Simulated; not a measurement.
# SnK2Cl6Br, r2SCAN: a self-consistent calculation at fixed positions

Program: an electronic-structure code (development build), plane waves with its own PAW datasets. The cell is a crystal's, with a point defect. It was generated, and needn't be a real material.

## Input

Lengths are in Å, energies in eV and positions fractional. Keys for the starting density, mixing and convergence are left out.

```yaml
crystal:
  lattice:
    - [0.000672, 5.168405, 5.14673]
    - [5.154759, 0.003057, 5.144345]
    - [5.154635, 5.165896, 0.003181]
  atoms:
    - { symbol: Sn, position: [0.983062, 0.026492, 0.994199] }
    - { symbol: K, position: [0.252426, 0.250852, 0.25902] }
    - { symbol: K, position: [0.752999, 0.741695, 0.769611] }
    - { symbol: Cl, position: [0.767432, 0.240504, 0.256212] }
    - { symbol: Cl, position: [0.233418, 0.789497, 0.228534] }
    - { symbol: Cl, position: [0.246917, 0.750505, 0.746391] }
    - { symbol: Cl, position: [0.753119, 0.22592, 0.771924] }
    - { symbol: Cl, position: [0.248211, 0.258977, 0.748275] }
    - { symbol: Cl, position: [0.762879, 0.748461, 0.259172] }
    - { symbol: Br, position: [0.530872, 0.551538, 0.562946] }
kpoints:
  mp_grid: { grid: [3, 3, 3], shift: [0.5, 0.0, 0.5] }
magnetization:
  spin_polarized: false
scf:
  occupations: { method: fermi_dirac }
  lower_state_search: "off"
hamiltonian:
  pseudopotentials: { kind: paw }
  xc: r2scan
basis:
  ecutwfc: 500
```

## Result

- Free energy: -18426.8426 eV per cell, -1842.6843 eV per atom (its zero depends on the PAW datasets)
- Energy extrapolated to zero smearing: -18426.8020 eV per cell
- Valence electrons: 81
- k-points at the start of the run: 14
- Spin: not polarised

Electrons near each atom are the smooth valence density's integral over a sphere (radii in Å: Sn 1.40, K 1.40, Cl 1.28, Br 1.40). The spheres may overlap, only waves up to 11 Å⁻¹ are summed, and the values aren't ionic charges.

| Atom | Electrons |
|---|---|
| Sn 1 | 12.27 |
| K 2 | 7.77 |
| K 3 | 7.77 |
| Cl 4 | 6.23 |
| Cl 5 | 6.24 |
| Cl 6 | 6.40 |
| Cl 7 | 6.38 |
| Cl 8 | 6.22 |
| Cl 9 | 6.32 |
| Br 10 | 6.51 |

Long-wave Fourier components of the smooth valence density, as its integral over the cell times exp(-iG·r), in electrons:

| h k l | d, Å | Re | Im |
|---|---|---|---|
| 1 1 1 | 5.955 | 8.01 | 3.83 |
| 1 0 0 | 5.954 | 8.33 | 2.21 |
| 0 1 0 | 5.950 | 8.26 | -0.28 |
| 0 0 1 | 5.950 | 7.97 | 2.39 |
| 1 0 1 | 5.166 | 12.7 | -1.41 |
| 0 1 1 | 5.154 | 12.2 | -5.12 |
| 1 1 0 | 5.144 | 12.6 | -2.83 |
| 1 1 2 | 3.649 | 12.8 | -5.95 |
| 1 -1 0 | 3.648 | 15.9 | 2.28 |
| 2 1 1 | 3.647 | 13.6 | -3.55 |
| 0 1 -1 | 3.643 | 15.9 | 0.45 |
| 1 2 1 | 3.641 | 12.9 | -5.48 |
| 1 0 -1 | 3.641 | 15.7 | 3.07 |
| 2 1 2 | 3.114 | 6.79 | 3.71 |

This state isn't known to be the ground state.
